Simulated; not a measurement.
# Eu4GeSn3Mg4, LDA: a self-consistent calculation at fixed positions

Program: an electronic-structure code (development build), plane waves with its own PAW datasets. The cell is a crystal's, with a point defect. It was generated, and needn't be a real material.

## Input

Lengths are in Å, energies in eV and positions fractional. Keys for the starting density, mixing and convergence are left out.

```yaml
crystal:
  lattice:
    - [8.124994, 0.026385, -0.009882]
    - [0.015834, 4.962248, 0.043646]
    - [-0.010695, 0.078719, 8.81312]
  atoms:
    - { symbol: Eu, position: [0.997235, 0.261813, 0.714313] }
    - { symbol: Eu, position: [0.490237, 0.710573, 0.159903] }
    - { symbol: Eu, position: [0.533799, 0.310179, 0.790335] }
    - { symbol: Eu, position: [0.028038, 0.733354, 0.342999] }
    - { symbol: Ge, position: [0.290375, 0.245219, 0.436006] }
    - { symbol: Sn, position: [0.256739, 0.742387, 0.947547] }
    - { symbol: Sn, position: [0.808642, 0.220515, 0.087893] }
    - { symbol: Sn, position: [0.719825, 0.714217, 0.616108] }
    - { symbol: Mg, position: [0.148907, 0.336568, 0.050508] }
    - { symbol: Mg, position: [0.385331, 0.714625, 0.540625] }
    - { symbol: Mg, position: [0.619796, 0.204641, 0.452004] }
    - { symbol: Mg, position: [0.845343, 0.783818, 0.898078] }
kpoints:
  mp_grid: { grid: [3, 4, 2], shift: [0.0, 0.0, 0.5] }
magnetization:
  spin_polarized: false
scf:
  occupations: { method: fermi_dirac }
  lower_state_search: "off"
hamiltonian:
  pseudopotentials: { kind: paw }
  xc: lda
basis:
  ecutwfc: 420
```

## Result

- Free energy: -63700.7321 eV per cell, -5308.3943 eV per atom (its zero depends on the PAW datasets)
- Energy extrapolated to zero smearing: -63698.8690 eV per cell
- Valence electrons: 164
- k-points at the start of the run: 12
- Spin: not polarised

Electrons near each atom are the smooth valence density's integral over a sphere (radii in Å: Eu 1.40, Ge 1.40, Sn 1.40, Mg 1.40). The spheres may overlap, only waves up to 11 Å⁻¹ are summed, and the values aren't ionic charges.

| Atom | Electrons |
|---|---|
| Eu 1 | 14.72 |
| Eu 2 | 14.80 |
| Eu 3 | 14.78 |
| Eu 4 | 14.66 |
| Ge 5 | 12.85 |
| Sn 6 | 12.50 |
| Sn 7 | 12.30 |
| Sn 8 | 12.47 |
| Mg 9 | 9.10 |
| Mg 10 | 8.99 |
| Mg 11 | 8.92 |
| Mg 12 | 8.99 |

Long-wave Fourier components of the smooth valence density, as its integral over the cell times exp(-iG·r), in electrons:

| h k l | d, Å | Re | Im |
|---|---|---|---|
| 0 0 1 | 8.812 | 0.09 | 7.31 |
| 1 0 0 | 8.125 | -4.58 | -0.74 |
| 1 0 -1 | 5.981 | 19.7 | 1.61 |
| 1 0 1 | 5.966 | -4.77 | 0.77 |
| 0 1 0 | 4.962 | -13.4 | 0.79 |
| 0 0 2 | 4.406 | 12.9 | -0.82 |
| 0 1 1 | 4.357 | 9.88 | -0.25 |
| 0 1 -1 | 4.291 | -14.4 | 6.58 |
| 1 1 0 | 4.247 | 7.46 | 2.61 |
| 1 -1 0 | 4.222 | 1.63 | 10.7 |
| 2 0 0 | 4.062 | 5.17 | 2.06 |
| 1 0 -2 | 3.877 | -22.3 | -22.8 |
| 1 0 2 | 3.869 | 10.5 | -6.55 |
| 1 1 1 | 3.847 | 20.9 | -8.45 |

This state isn't known to be the ground state.
